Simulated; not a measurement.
# Ti4Ca2O8, PBE +U: a self-consistent calculation at fixed positions

Program: an electronic-structure code (development build), plane waves with its own PAW datasets. The cell matches entry 1008077 of the Crystallography Open Database, at 1.047 times its volume per atom.

## Input

Lengths are in Å, energies in eV and positions fractional. Keys for the starting density, mixing and convergence are left out.

```yaml
crystal:
  lattice:
    - [-4.93900531, 0.0, 1.59234303]
    - [0.0, -10.13087631, 0.0]
    - [4.93900531, 0.0, 1.59234303]
  atoms:
    - { symbol: Ti, position: [0.874, 0.935, 0.126] }
    - { symbol: Ti, position: [0.126, 0.065, 0.874] }
    - { symbol: Ti, position: [0.874, 0.565, 0.126] }
    - { symbol: Ti, position: [0.126, 0.435, 0.874] }
    - { symbol: Ca, position: [0.616, 0.75, 0.384] }
    - { symbol: Ca, position: [0.384, 0.25, 0.616] }
    - { symbol: O, position: [0.5, 0.0, 0.5] }
    - { symbol: O, position: [0.5, 0.5, 0.5] }
    - { symbol: O, position: [0.94, 0.75, 0.06] }
    - { symbol: O, position: [0.06, 0.25, 0.94] }
    - { symbol: O, position: [0.764, 0.1, 0.236] }
    - { symbol: O, position: [0.236, 0.9, 0.764] }
    - { symbol: O, position: [0.764, 0.4, 0.236] }
    - { symbol: O, position: [0.236, 0.6, 0.764] }
kpoints:
  mp_grid: { grid: [6, 2, 6], shift: [0.0, 0.0, 0.0] }
magnetization:
  spin_polarized: true
scf:
  occupations: { method: gaussian, width: 0.0732 }
hamiltonian:
  pseudopotentials: { kind: paw }
  xc: pbe
  hubbard:
    projectors: all-electron-ortho-atomic
    sites: [{ species: Ti, l: d, u_eff: 6.01 }]
basis:
  ecutwfc: 420
```

## Result

- Free energy: -18177.4385 eV per cell, -1298.3885 eV per atom (its zero depends on the PAW datasets)
- Energy extrapolated to zero smearing: -18177.4385 eV per cell
- Valence electrons: 116
- k-points at the start of the run: 40 (the crystal's symmetry wasn't imposed)
- Spin: collinear
- Total spin moment of the cell: about 0.0 μB

Electrons near each atom are the smooth valence density's integral over a sphere (radii in Å: Ti 1.40, Ca 1.40, O 0.95). The spheres may overlap, only waves up to 11 Å⁻¹ are summed, and the values aren't ionic charges. The spin moments are the program's own, from other spheres that don't overlap.

| Atom | Electrons | Spin moment, μB |
|---|---|---|
| Ti 1 | 11.33 | -0.69 |
| Ti 2 | 11.33 | 0.69 |
| Ti 3 | 11.33 | 0.69 |
| Ti 4 | 11.33 | -0.69 |
| Ca 5 | 8.59 | 0.00 |
| Ca 6 | 8.59 | 0.00 |
| O 7 | 5.78 | 0.00 |
| O 8 | 5.78 | 0.00 |
| O 9 | 5.78 | 0.00 |
| O 10 | 5.78 | 0.00 |
| O 11 | 5.78 | 0.01 |
| O 12 | 5.78 | -0.01 |
| O 13 | 5.78 | -0.01 |
| O 14 | 5.78 | 0.01 |

Long-wave Fourier components of the smooth valence density, as its integral over the cell times exp(-iG·r), in electrons:

| h k l | d, Å | Re | Im |
|---|---|---|---|
| 0 2 0 | 5.065 | 17.5 | 0.00 |
| 1 0 -1 | 4.939 | -1.52 | 0.00 |
| 1 1 -1 | 4.439 | -5.08 | 0.00 |
| 1 -1 -1 | 4.439 | 5.08 | 0.00 |
| 1 2 -1 | 3.536 | -5.08 | 0.00 |
| 1 -2 -1 | 3.536 | -5.08 | 0.00 |
| 0 0 1 | 3.031 | 12.8 | 0.00 |
| 1 0 0 | 3.031 | 12.8 | 0.00 |
| 0 1 1 | 2.904 | 7.99 | 0.00 |
| 0 1 -1 | 2.904 | -7.99 | 0.00 |
| 1 1 0 | 2.904 | -7.99 | 0.00 |
| 1 -1 0 | 2.904 | 7.99 | 0.00 |
| 1 3 -1 | 2.788 | -27.3 | 0.00 |
| 1 -3 -1 | 2.788 | 27.3 | 0.00 |

This state isn't known to be the ground state.
